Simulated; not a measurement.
# O7Mg2P2, r2SCAN: a self-consistent calculation at fixed positions

Program: an electronic-structure code (development build), plane waves with its own PAW datasets. The cell is disordered. It was generated, and needn't be a real material.

## Input

Lengths are in Å, energies in eV and positions fractional. Keys for the starting density, mixing and convergence are left out.

```yaml
crystal:
  lattice:
    - [5.108065, -0.051092, -0.672906]
    - [0.395704, 4.947717, 0.295314]
    - [0.037386, -0.823444, 4.613285]
  atoms:
    - { symbol: O, position: [0.575523, 0.014075, 0.983136] }
    - { symbol: O, position: [0.656908, 0.638391, 0.073688] }
    - { symbol: O, position: [0.869526, 0.953966, 0.237962] }
    - { symbol: O, position: [0.466754, 0.836372, 0.342364] }
    - { symbol: O, position: [0.168854, 0.39425, 0.699505] }
    - { symbol: Mg, position: [0.849163, 0.751787, 0.667583] }
    - { symbol: Mg, position: [0.586683, 0.261582, 0.567365] }
    - { symbol: P, position: [0.204568, 0.520906, 0.251628] }
    - { symbol: P, position: [0.166606, 0.074272, 0.003235] }
    - { symbol: O, position: [0.804663, 0.290687, 0.097194] }
    - { symbol: O, position: [0.310011, 0.779359, 0.669743] }
kpoints:
  mp_grid: { grid: [4, 4, 4], shift: [0.0, 0.5, 0.0] }
magnetization:
  spin_polarized: false
scf:
  occupations: { method: fermi_dirac }
  lower_state_search: "off"
hamiltonian:
  pseudopotentials: { kind: paw }
  xc: r2scan
basis:
  ecutwfc: 500
```

## Result

- Free energy: -9328.0534 eV per cell, -848.0049 eV per atom (its zero depends on the PAW datasets)
- Energy extrapolated to zero smearing: -9327.9731 eV per cell
- Valence electrons: 72
- k-points at the start of the run: 32
- Spin: not polarised

Electrons near each atom are the smooth valence density's integral over a sphere (radii in Å: O 0.95, Mg 1.40, P 1.39). The spheres may overlap, only waves up to 11 Å⁻¹ are summed, and the values aren't ionic charges.

| Atom | Electrons |
|---|---|
| O 1 | 5.49 |
| O 2 | 5.41 |
| O 3 | 5.48 |
| O 4 | 5.48 |
| O 5 | 5.50 |
| Mg 6 | 8.87 |
| Mg 7 | 8.71 |
| P 8 | 4.22 |
| P 9 | 4.40 |
| O 10 | 5.45 |
| O 11 | 5.45 |

Long-wave Fourier components of the smooth valence density, as its integral over the cell times exp(-iG·r), in electrons:

| h k l | d, Å | Re | Im |
|---|---|---|---|
| 1 0 0 | 5.110 | -6.47 | 10.0 |
| 0 1 0 | 4.933 | 4.30 | 5.50 |
| 0 0 1 | 4.625 | -0.93 | 2.58 |
| 1 0 -1 | 3.639 | -3.25 | 3.70 |
| 1 1 0 | 3.638 | -3.33 | 5.05 |
| 0 1 -1 | 3.575 | 3.77 | 2.56 |
| 1 -1 0 | 3.467 | -3.61 | 3.01 |
| 1 0 1 | 3.252 | 7.78 | 6.86 |
| 0 1 1 | 3.204 | 1.81 | -6.87 |
| 1 1 -1 | 3.113 | 4.83 | -3.08 |
| 1 -1 1 | 2.775 | 7.97 | 4.84 |
| 1 -1 -1 | 2.773 | -5.39 | 4.82 |
| 1 1 1 | 2.659 | -8.93 | -14.2 |
| 2 0 0 | 2.555 | -3.98 | -0.56 |

This state isn't known to be the ground state.
